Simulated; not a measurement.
# Yb4Te4, PBE +U: a self-consistent calculation at fixed positions

Program: an electronic-structure code (development build), plane waves with its own PAW datasets. The cell is strained, with displaced atoms. It was generated, and needn't be a real material.

## Input

Lengths are in Å, energies in eV and positions fractional. Keys for the starting density, mixing and convergence are left out.

```yaml
crystal:
  lattice:
    - [-3.116982, 3.112708, 6.232167]
    - [3.115841, -3.115076, 6.23278]
    - [3.117283, 3.114764, -0.000877]
  atoms:
    - { symbol: Yb, position: [0.004475, 0.022602, 0.99656] }
    - { symbol: Yb, position: [0.00261, 0.500813, 0.539407] }
    - { symbol: Yb, position: [0.504441, 0.977195, 0.492417] }
    - { symbol: Yb, position: [0.508561, 0.508127, 0.000558] }
    - { symbol: Te, position: [0.266123, 0.265502, 0.979625] }
    - { symbol: Te, position: [0.22169, 0.734159, 0.496068] }
    - { symbol: Te, position: [0.747502, 0.238751, 0.477616] }
    - { symbol: Te, position: [0.725772, 0.763933, 0.006935] }
kpoints:
  mp_grid: { grid: [3, 3, 4], shift: [0.0, 0.0, 0.5] }
magnetization:
  spin_polarized: true
scf:
  occupations: { method: fermi_dirac }
hamiltonian:
  pseudopotentials: { kind: paw }
  xc: pbe
  hubbard:
    projectors: all-electron-ortho-atomic
    sites: [{ species: Yb, l: f, u_eff: 7.49 }]
basis:
  ecutwfc: 420
```

## Result

- Free energy: -83110.2250 eV per cell, -10388.7781 eV per atom (its zero depends on the PAW datasets)
- Energy extrapolated to zero smearing: -83110.2249 eV per cell
- Valence electrons: 160
- k-points at the start of the run: 18
- Spin: collinear, with every site's spin moment under 0.01 μB

Electrons near each atom are the smooth valence density's integral over a sphere (radii in Å: Yb 1.40, Te 1.40). The spheres may overlap, only waves up to 11 Å⁻¹ are summed, and the values aren't ionic charges.

| Atom | Electrons |
|---|---|
| Yb 1 | 22.12 |
| Yb 2 | 22.16 |
| Yb 3 | 22.16 |
| Yb 4 | 22.15 |
| Te 5 | 14.29 |
| Te 6 | 14.30 |
| Te 7 | 14.29 |
| Te 8 | 14.32 |

Long-wave Fourier components of the smooth valence density, as the integral over the cell of the density times exp(-iG·r), in electrons:

| h k l | d, Å | Re | Im |
|---|---|---|---|
| 0 1 0 | 7.195 | -0.98 | 1.23 |
| 1 0 0 | 7.194 | -1.30 | 0.94 |
| 1 1 0 | 6.232 | -0.57 | -1.01 |
| 0 0 1 | 4.407 | 0.62 | 3.25 |
| 1 -1 0 | 4.405 | -0.14 | 8.38 |
| 1 0 -1 | 3.759 | -7.48 | -5.60 |
| 0 1 1 | 3.759 | 0.49 | -9.63 |
| 1 2 0 | 3.758 | 0.58 | -9.19 |
| 2 1 0 | 3.758 | 9.40 | 2.46 |
| 0 1 -1 | 3.757 | -1.09 | 0.82 |
| 1 0 1 | 3.756 | -0.77 | 6.00 |
| 1 1 -1 | 3.599 | 29.1 | 0.19 |
| 0 2 0 | 3.598 | 28.1 | -1.68 |
| 1 1 1 | 3.598 | 28.6 | -11.7 |

This state isn't known to be the ground state.
